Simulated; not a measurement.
# K2C2F4, PBEsol with spin-orbit coupling: a self-consistent calculation at fixed positions

Program: an electronic-structure code (development build), plane waves with its own PAW datasets. The cell is a known structure type with other elements put in, then strained and with its atoms displaced. It was generated, and needn't be a real material.

## Input

Lengths are in Å, energies in eV and positions fractional. Keys for the starting density, mixing and convergence are left out.

```yaml
crystal:
  lattice:
    - [-2.872592, 2.889752, 3.540215]
    - [2.642944, -2.8384, 3.306254]
    - [3.024571, 2.990378, -3.497459]
  atoms:
    - { symbol: K, position: [0.264474, 0.270887, 0.020439] }
    - { symbol: K, position: [0.747225, 0.755414, 0.00893] }
    - { symbol: C, position: [0.47947, 0.976511, 0.479542] }
    - { symbol: C, position: [0.991079, 0.487565, 0.48165] }
    - { symbol: F, position: [0.645218, 0.148767, 0.795159] }
    - { symbol: F, position: [0.156502, 0.366699, 0.511145] }
    - { symbol: F, position: [0.36508, 0.856911, 0.204595] }
    - { symbol: F, position: [0.854502, 0.639857, 0.483437] }
kpoints:
  mp_grid: { grid: [4, 4, 4], shift: [0.0, 0.5, 0.5] }
magnetization:
  noncollinear: true
  spin_orbit: true
scf:
  occupations: { method: fermi_dirac }
hamiltonian:
  pseudopotentials: { kind: paw_fr }
  xc: pbesol
basis:
  ecutwfc: 420
```

## Result

- Free energy: -6707.7162 eV per cell, -838.4645 eV per atom (its zero depends on the PAW datasets)
- Energy extrapolated to zero smearing: -6707.5956 eV per cell
- Valence electrons: 54
- k-points at the start of the run: 32
- Spin: spinor wavefunctions, with every site's spin moment under 0.01 μB

Electrons near each atom are the smooth valence density's integral over a sphere (radii in Å: K 1.40, C 1.06, F 0.96). The spheres may overlap, only waves up to 11 Å⁻¹ are summed, and the values aren't ionic charges.

| Atom | Electrons |
|---|---|
| K 1 | 7.89 |
| K 2 | 7.89 |
| C 3 | 5.74 |
| C 4 | 6.74 |
| F 5 | 6.87 |
| F 6 | 7.08 |
| F 7 | 7.08 |
| F 8 | 7.09 |

Long-wave Fourier components of the smooth valence density, as its integral over the cell times exp(-iG·r), in electrons:

| h k l | d, Å | Re | Im |
|---|---|---|---|
| 1 0 -1 | 4.508 | -1.22 | 0.51 |
| 1 0 0 | 4.493 | -1.46 | -0.07 |
| 0 1 -1 | 4.416 | -0.35 | -0.44 |
| 0 1 0 | 4.217 | -1.10 | 0.17 |
| 0 0 1 | 4.186 | -1.88 | -2.15 |
| 1 -1 0 | 3.968 | -2.62 | 0.86 |
| 1 1 -1 | 3.417 | 15.9 | -0.36 |
| 1 -1 1 | 2.937 | 8.14 | 0.10 |
| 1 -1 -1 | 2.826 | 8.54 | 0.69 |
| 1 1 -2 | 2.697 | -19.2 | 0.00 |
| 2 0 -1 | 2.669 | -20.1 | -0.21 |
| 1 1 0 | 2.599 | -19.4 | 0.43 |
| 0 2 -1 | 2.516 | -18.9 | 0.22 |
| 0 1 -2 | 2.496 | -13.5 | 0.71 |

A later search on this cell and these settings reached a state 90 meV per atom lower, so the state above isn't the ground state.
